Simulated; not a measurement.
# Au2La2Sb4, r2SCAN: a self-consistent calculation at fixed positions

Program: an electronic-structure code (development build), plane waves with its own PAW datasets. The cell is a slab in vacuum. It was generated, and needn't be a real material.

## Input

Lengths are in Å, energies in eV and positions fractional. Keys for the starting density, mixing and convergence are left out.

```yaml
crystal:
  lattice:
    - [4.283211, 0.0, 0.0]
    - [0.100042, 4.232389, 0.0]
    - [0.0, 0.0, 22.266163]
  atoms:
    - { symbol: Au, position: [0.559319, 0.24345, 0.42124] }
    - { symbol: Au, position: [0.055314, 0.716692, 0.416536] }
    - { symbol: La, position: [0.114441, 0.235048, 0.308753] }
    - { symbol: La, position: [0.719853, 0.740831, 0.060862] }
    - { symbol: Sb, position: [0.203851, 0.26084, 0.096589] }
    - { symbol: Sb, position: [0.640698, 0.740672, 0.269892] }
    - { symbol: Sb, position: [0.658882, 0.243976, 0.177221] }
    - { symbol: Sb, position: [0.175567, 0.743257, 0.181821] }
kpoints:
  mp_grid: { grid: [4, 4, 1], shift: [0.0, 0.0, 0.0] }
magnetization:
  spin_polarized: false
scf:
  occupations: { method: methfessel_paxton, width: 0.1161 }
  lower_state_search: "off"
hamiltonian:
  pseudopotentials: { kind: paw }
  xc: r2scan
basis:
  ecutwfc: 500
```

## Result

- Free energy: -64851.0221 eV per cell, -8106.3778 eV per atom (its zero depends on the PAW datasets)
- Energy extrapolated to zero smearing: -64851.0223 eV per cell
- Valence electrons: 120
- k-points at the start of the run: 10
- Spin: not polarised

Electrons near each atom are the smooth valence density's integral over a sphere (radii in Å: Au 1.40, La 1.40, Sb 1.40). The spheres may overlap, only waves up to 11 Å⁻¹ are summed, and the values aren't ionic charges.

| Atom | Electrons |
|---|---|
| Au 1 | 17.69 |
| Au 2 | 17.70 |
| La 3 | 8.27 |
| La 4 | 8.32 |
| Sb 5 | 13.52 |
| Sb 6 | 13.42 |
| Sb 7 | 13.38 |
| Sb 8 | 13.36 |

Long-wave Fourier components of the smooth valence density, as the integral over the cell of the density times exp(-iG·r), in electrons:

| h k l | d, Å | Re | Im |
|---|---|---|---|
| 0 0 1 | 22.266 | -3.79 | -82.4 |
| 0 0 2 | 11.133 | -7.98 | -1.13 |
| 0 0 3 | 7.422 | -14.3 | -33.3 |
| 0 0 4 | 5.566 | -17.3 | 23.5 |
| 0 0 5 | 4.453 | 16.3 | -18.3 |
| 1 0 0 | 4.282 | -1.22 | -0.36 |
| 0 1 0 | 4.232 | -3.72 | -0.35 |
| 1 0 1 | 4.205 | 0.74 | -1.51 |
| 1 0 -1 | 4.205 | -0.07 | -4.94 |
| 0 1 1 | 4.158 | 2.72 | -0.59 |
| 0 1 -1 | 4.158 | -0.69 | -4.53 |
| 1 0 2 | 3.997 | -1.91 | -3.18 |
| 1 0 -2 | 3.997 | 8.86 | -4.30 |
| 0 1 2 | 3.956 | -6.80 | -8.16 |

This state isn't known to be the ground state.
